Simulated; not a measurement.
# Pb2Ni3S2, r2SCAN: a self-consistent calculation at fixed positions

Program: an electronic-structure code (development build), plane waves with its own PAW datasets. The cell matches entry 9000048 of the Crystallography Open Database, at 0.964 times its volume per atom.

## Input

Lengths are in Å, energies in eV and positions fractional. Keys for the starting density, mixing and convergence are left out.

```yaml
crystal:
  lattice:
    - [5.50898802, 0.0, 0.0]
    - [2.75449401, 4.7709259, 0.0]
    - [2.75449401, 1.59030534, 4.49806501]
  atoms:
    - { symbol: Pb, position: [0.0, 0.0, 0.0] }
    - { symbol: Pb, position: [0.5, 0.5, 0.5] }
    - { symbol: Ni, position: [0.5, 0.0, 0.0] }
    - { symbol: Ni, position: [0.0, 0.5, 0.0] }
    - { symbol: Ni, position: [0.0, 0.0, 0.5] }
    - { symbol: S, position: [0.285, 0.285, 0.285] }
    - { symbol: S, position: [0.715, 0.715, 0.715] }
kpoints:
  mp_grid: { grid: [4, 4, 4], shift: [0.0, 0.0, 0.0] }
magnetization:
  spin_polarized: false
scf:
  occupations: { method: fermi_dirac }
  lower_state_search: "off"
hamiltonian:
  pseudopotentials: { kind: paw }
  xc: r2scan
total_charge: -2
basis:
  ecutwfc: 500
```

## Result

- Free energy: -43164.0273 eV per cell, -6166.2896 eV per atom (its zero depends on the PAW datasets)
- Energy extrapolated to zero smearing: -43163.9754 eV per cell
- Valence electrons: 96
- k-points at the start of the run: 13
- Spin: not polarised

Electrons near each atom are the smooth valence density's integral over a sphere (radii in Å: Pb 1.40, Ni 1.38, S 1.32). The spheres may overlap, only waves up to 11 Å⁻¹ are summed, and the values aren't ionic charges.

| Atom | Electrons |
|---|---|
| Pb 1 | 12.25 |
| Pb 2 | 12.29 |
| Ni 3 | 18.08 |
| Ni 4 | 18.08 |
| Ni 5 | 18.08 |
| S 6 | 5.64 |
| S 7 | 5.64 |

Long-wave Fourier components of the smooth valence density, as its integral over the cell times exp(-iG·r), in electrons:

| h k l | d, Å | Re | Im |
|---|---|---|---|
| 1 1 1 | 4.498 | -42.3 | 0.00 |
| 0 1 0 | 4.498 | 14.0 | 0.00 |
| 1 0 0 | 4.498 | 14.0 | 0.00 |
| 0 0 1 | 4.498 | 14.0 | 0.00 |
| 0 1 1 | 3.895 | -3.07 | 0.00 |
| 1 0 1 | 3.895 | -3.07 | 0.00 |
| 1 1 0 | 3.895 | -3.07 | 0.00 |
| 1 2 1 | 2.755 | 3.33 | 0.00 |
| 1 1 2 | 2.755 | 3.33 | 0.00 |
| 2 1 1 | 2.755 | 3.33 | 0.00 |
| 0 1 -1 | 2.755 | 4.93 | 0.00 |
| 1 -1 0 | 2.755 | 4.93 | 0.00 |
| 1 0 -1 | 2.755 | 4.93 | 0.00 |
| 1 2 2 | 2.349 | 8.91 | 0.00 |

This state isn't known to be the ground state.
